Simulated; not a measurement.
# Tb2Pd2Mg3, r2SCAN: a self-consistent calculation at fixed positions

Program: an electronic-structure code (development build), plane waves with its own PAW datasets. The cell is a known structure type with other elements put in, then strained and with its atoms displaced. It was generated, and needn't be a real material.

## Input

Lengths are in Å, energies in eV and positions fractional. Keys for the starting density, mixing and convergence are left out.

```yaml
crystal:
  lattice:
    - [3.913527, 0.04843, 0.045509]
    - [1.827722, -10.330558, -0.064183]
    - [-0.041843, -0.03, -3.625285]
  atoms:
    - { symbol: Tb, position: [0.196366, 0.660091, 0.997568] }
    - { symbol: Tb, position: [0.799167, 0.347857, 0.002092] }
    - { symbol: Pd, position: [0.19985, 0.432956, 0.48322] }
    - { symbol: Pd, position: [0.687671, 0.573004, 0.518716] }
    - { symbol: Mg, position: [0.462275, 0.142189, 0.498304] }
    - { symbol: Mg, position: [0.580807, 0.836294, 0.563643] }
    - { symbol: Mg, position: [0.978002, 0.012661, 0.986163] }
kpoints:
  mp_grid: { grid: [5, 2, 5], shift: [0.0, 0.5, 0.5] }
magnetization:
  spin_polarized: false
scf:
  occupations: { method: fermi_dirac, width: 0.0774 }
  lower_state_search: standard
hamiltonian:
  pseudopotentials: { kind: paw }
  xc: r2scan
basis:
  ecutwfc: 500
```

## Result

- Free energy: -39654.8713 eV per cell, -5664.9816 eV per atom (its zero depends on the PAW datasets)
- Energy extrapolated to zero smearing: -39654.7787 eV per cell
- Valence electrons: 104
- k-points at the start of the run: 25
- Spin: not polarised

Electrons near each atom are the smooth valence density's integral over a sphere (radii in Å: Tb 1.40, Pd 1.40, Mg 1.40). The spheres may overlap, only waves up to 11 Å⁻¹ are summed, and the values aren't ionic charges.

| Atom | Electrons |
|---|---|
| Tb 1 | 16.98 |
| Tb 2 | 16.98 |
| Pd 3 | 17.79 |
| Pd 4 | 17.82 |
| Mg 5 | 8.93 |
| Mg 6 | 8.97 |
| Mg 7 | 8.89 |

Long-wave Fourier components of the smooth valence density, as its integral over the cell times exp(-iG·r), in electrons:

| h k l | d, Å | Re | Im |
|---|---|---|---|
| 0 1 0 | 10.351 | -30.8 | 1.07 |
| 0 2 0 | 5.176 | 10.4 | -2.32 |
| 1 0 0 | 3.861 | 0.95 | 2.83 |
| 1 1 0 | 3.827 | 1.33 | -2.36 |
| 0 0 1 | 3.624 | -7.21 | 3.79 |
| 0 3 0 | 3.450 | 11.7 | -6.24 |
| 1 -1 0 | 3.439 | -9.61 | 5.73 |
| 0 1 1 | 3.438 | 4.12 | 1.25 |
| 0 1 -1 | 3.403 | 12.2 | -2.72 |
| 1 2 0 | 3.368 | 0.12 | 6.66 |
| 0 2 1 | 2.992 | -12.0 | 0.33 |
| 0 2 -1 | 2.946 | -11.6 | 1.67 |
| 1 -2 0 | 2.879 | 15.9 | -6.21 |
| 1 3 0 | 2.809 | 8.66 | -6.83 |

This state isn't known to be the ground state.
